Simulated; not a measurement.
# WC, a composed functional: a self-consistent calculation at fixed positions

Program: an electronic-structure code (development build), plane waves with its own PAW datasets. The cell matches entry 2102247 of the Crystallography Open Database, at 1.010 times its volume per atom.

## Input

Lengths are in Å, energies in eV and positions fractional. Keys for the starting density, mixing and convergence are left out.

```yaml
crystal:
  lattice:
    - [2.90942341, 0.0, 0.0]
    - [-1.4547117, 2.51963392, 0.0]
    - [0.0, 0.0, 2.83988623]
  atoms:
    - { symbol: W, position: [0.0, 0.0, 0.0], spin: 1.0 }
    - { symbol: C, position: [0.66667, 0.33333, 0.5] }
kpoints:
  mp_grid: { grid: [4, 4, 4], shift: [0, 0, 0] }
magnetization:
  spin_polarized: true
scf:
  occupations: { method: fermi_dirac }
hamiltonian:
  pseudopotentials: { kind: paw }
  xc: { preset: r2scan0, exx: 0.092 }
basis:
  ecutwfc: 500
```

## Result

The hybrid ran on the mesh above. Its free energy and density were then corrected to a 7×7×6 mesh, by adding the change that an r2SCAN run showed between the two meshes.

- Free energy: -10647.7510 eV per cell, -5323.8755 eV per atom (its zero depends on the PAW datasets)
- Valence electrons: 18
- k-points at the start of the run: 12
- Spin: collinear, with every site's spin moment under 0.01 μB

Electrons near each atom are the smooth valence density's integral over a sphere (radii in Å: W 1.40, C 1.06). The spheres may overlap, only waves up to 11 Å⁻¹ are summed, and the values aren't ionic charges.

| Atom | Electrons |
|---|---|
| W 1 | 12.96 |
| C 2 | 4.11 |

Long-wave Fourier components of the smooth valence density, as its integral over the cell times exp(-iG·r), in electrons:

| h k l | d, Å | Re | Im |
|---|---|---|---|
| 0 0 1 | 2.840 | 4.61 | 0.00 |
| 0 1 0 | 2.520 | 4.85 | -1.62 |
| 1 0 0 | 2.520 | 4.85 | 1.62 |
| 1 -1 0 | 2.520 | 4.85 | -1.62 |
| 0 1 1 | 1.885 | 3.92 | 0.93 |
| 0 1 -1 | 1.885 | 3.92 | 0.93 |
| 1 0 1 | 1.885 | 3.92 | -0.93 |
| 1 0 -1 | 1.885 | 3.92 | -0.93 |
| 1 -1 1 | 1.885 | 3.92 | 0.93 |
| 1 -1 -1 | 1.885 | 3.92 | 0.93 |
| 1 1 0 | 1.455 | 2.05 | 0.00 |
| 1 -2 0 | 1.455 | 2.05 | 0.00 |
| 2 -1 0 | 1.455 | 2.05 | 0.00 |
| 0 0 2 | 1.420 | 1.86 | 0.00 |

This state isn't known to be the ground state.
